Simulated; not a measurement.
# Si4Tm2Co2, r2SCAN: a self-consistent calculation at fixed positions

Program: an electronic-structure code (development build), plane waves with its own PAW datasets. The cell is a known structure type with other elements put in, at an estimated volume. It was generated, and needn't be a real material.

## Input

Lengths are in Å, energies in eV and positions fractional. Keys for the starting density, mixing and convergence are left out.

```yaml
crystal:
  lattice:
    - [4.25157755, 0.0, 0.0]
    - [0.0, 3.85433771, 0.0]
    - [-1.66362203, 0.0, 7.67508735]
  atoms:
    - { symbol: Si, position: [0.03642, 0.25, 0.09074] }
    - { symbol: Si, position: [0.96358, 0.75, 0.90926] }
    - { symbol: Si, position: [0.66571, 0.25, 0.49133] }
    - { symbol: Si, position: [0.33429, 0.75, 0.50867] }
    - { symbol: Tm, position: [0.41301, 0.25, 0.79904], spin: 2.0 }
    - { symbol: Tm, position: [0.58699, 0.75, 0.20096], spin: 2.0 }
    - { symbol: Co, position: [0.11787, 0.25, 0.38695], spin: 3.0 }
    - { symbol: Co, position: [0.88213, 0.75, 0.61305], spin: 3.0 }
kpoints:
  mp_grid: { grid: [4, 5, 3], shift: [0.0, 0.0, 0.5] }
magnetization:
  spin_polarized: true
scf:
  occupations: { method: fermi_dirac, width: 0.1103 }
hamiltonian:
  pseudopotentials: { kind: paw }
  xc: r2scan
basis:
  ecutwfc: 500
```

## Result

- Free energy: -38670.8002 eV per cell, -4833.8500 eV per atom (its zero depends on the PAW datasets)
- Energy extrapolated to zero smearing: -38670.6671 eV per cell
- Valence electrons: 96
- k-points at the start of the run: 21
- Spin: collinear
- Total spin moment of the cell: about 3.0 μB

Electrons near each atom are the smooth valence density's integral over a sphere (radii in Å: Si 1.40, Tm 1.40, Co 1.39). The spheres may overlap, only waves up to 11 Å⁻¹ are summed, and the values aren't ionic charges. The spin moments are the program's own, from other spheres that don't overlap.

| Atom | Electrons | Spin moment, μB |
|---|---|---|
| Si 1 | 3.65 | 0.00 |
| Si 2 | 3.65 | 0.00 |
| Si 3 | 4.04 | 0.00 |
| Si 4 | 4.04 | 0.00 |
| Tm 5 | 20.87 | 1.64 |
| Tm 6 | 20.87 | 1.64 |
| Co 7 | 17.33 | -0.18 |
| Co 8 | 17.33 | -0.18 |

Long-wave Fourier components of the smooth valence density, as its integral over the cell times exp(-iG·r), in electrons:

| h k l | d, Å | Re | Im |
|---|---|---|---|
| 0 0 1 | 7.675 | -12.6 | 0.00 |
| 1 0 0 | 4.155 | -8.04 | 0.00 |
| 1 0 -1 | 4.029 | -25.2 | 0.00 |
| 0 0 2 | 3.837 | -19.6 | 0.00 |
| 0 1 1 | 3.444 | 12.6 | 0.00 |
| 0 1 -1 | 3.444 | -12.6 | 0.00 |
| 1 0 1 | 3.368 | -15.2 | 0.00 |
| 1 0 -2 | 3.174 | -1.20 | 0.00 |
| 1 1 0 | 2.826 | -31.1 | 0.00 |
| 1 -1 0 | 2.826 | 31.1 | 0.00 |
| 1 1 -1 | 2.785 | 42.9 | 0.00 |
| 1 -1 -1 | 2.785 | -42.9 | 0.00 |
| 0 1 2 | 2.720 | 39.4 | 0.00 |
| 0 1 -2 | 2.720 | -39.4 | 0.00 |

This state isn't known to be the ground state. An open f shell has many self-consistent states, and a run often ends in a higher one.
